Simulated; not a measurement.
# AuBr6YSr2, r2SCAN: a self-consistent calculation at fixed positions

Program: an electronic-structure code (development build), plane waves with its own PAW datasets. The cell is a known structure type with other elements put in, at an estimated volume. It was generated, and needn't be a real material.

## Input

Lengths are in Å, energies in eV and positions fractional. Keys for the starting density, mixing and convergence are left out.

```yaml
crystal:
  lattice:
    - [0.0, 5.125847, 5.125847]
    - [5.125847, 0.0, 5.125847]
    - [5.125847, 5.125847, 0.0]
  atoms:
    - { symbol: Au, position: [0.0, 0.0, 0.0] }
    - { symbol: Br, position: [0.75, 0.25, 0.25] }
    - { symbol: Br, position: [0.25, 0.75, 0.25] }
    - { symbol: Br, position: [0.25, 0.75, 0.75] }
    - { symbol: Br, position: [0.75, 0.25, 0.75] }
    - { symbol: Br, position: [0.25, 0.25, 0.75] }
    - { symbol: Br, position: [0.75, 0.75, 0.25] }
    - { symbol: "Y", position: [0.5, 0.5, 0.5] }
    - { symbol: Sr, position: [0.25, 0.25, 0.25] }
    - { symbol: Sr, position: [0.75, 0.75, 0.75] }
kpoints:
  mp_grid: { grid: [3, 3, 3], shift: [0.0, 0.0, 0.0] }
magnetization:
  spin_polarized: false
scf:
  occupations: { method: fermi_dirac }
  lower_state_search: "off"
hamiltonian:
  pseudopotentials: { kind: paw }
  xc: r2scan
basis:
  ecutwfc: 500
```

## Result

- Free energy: -40900.7089 eV per cell, -4090.0709 eV per atom (its zero depends on the PAW datasets)
- Energy extrapolated to zero smearing: -40900.5823 eV per cell
- Valence electrons: 92
- k-points at the start of the run: 4
- Spin: not polarised

Electrons near each atom are the smooth valence density's integral over a sphere (radii in Å: Au 1.40, Br 1.40, Y 1.40, Sr 1.40). The spheres may overlap, only waves up to 11 Å⁻¹ are summed, and the values aren't ionic charges.

| Atom | Electrons |
|---|---|
| Au 1 | 18.12 |
| Br 2 | 6.30 |
| Br 3 | 6.30 |
| Br 4 | 6.30 |
| Br 5 | 6.30 |
| Br 6 | 6.30 |
| Br 7 | 6.30 |
| Y 8 | 9.36 |
| Sr 9 | 7.91 |
| Sr 10 | 7.91 |

Long-wave Fourier components of the smooth valence density, as its integral over the cell times exp(-iG·r), in electrons:

| h k l | d, Å | Re | Im |
|---|---|---|---|
| 0 0 1 | 5.919 | 7.86 | 0.00 |
| 0 1 0 | 5.919 | 7.86 | 0.00 |
| 1 0 0 | 5.919 | 7.86 | 0.00 |
| 1 1 1 | 5.919 | 7.86 | 0.00 |
| 0 1 1 | 5.126 | 20.3 | 0.00 |
| 1 0 1 | 5.126 | 20.3 | 0.00 |
| 1 1 0 | 5.126 | 20.3 | 0.00 |
| 0 1 -1 | 3.624 | 23.3 | 0.00 |
| 1 0 -1 | 3.624 | 23.3 | 0.00 |
| 1 1 2 | 3.624 | 23.3 | 0.00 |
| 1 -1 0 | 3.624 | 23.3 | 0.00 |
| 1 2 1 | 3.624 | 23.3 | 0.00 |
| 2 1 1 | 3.624 | 23.3 | 0.00 |
| 0 1 2 | 3.091 | 6.64 | 0.00 |

This state isn't known to be the ground state.
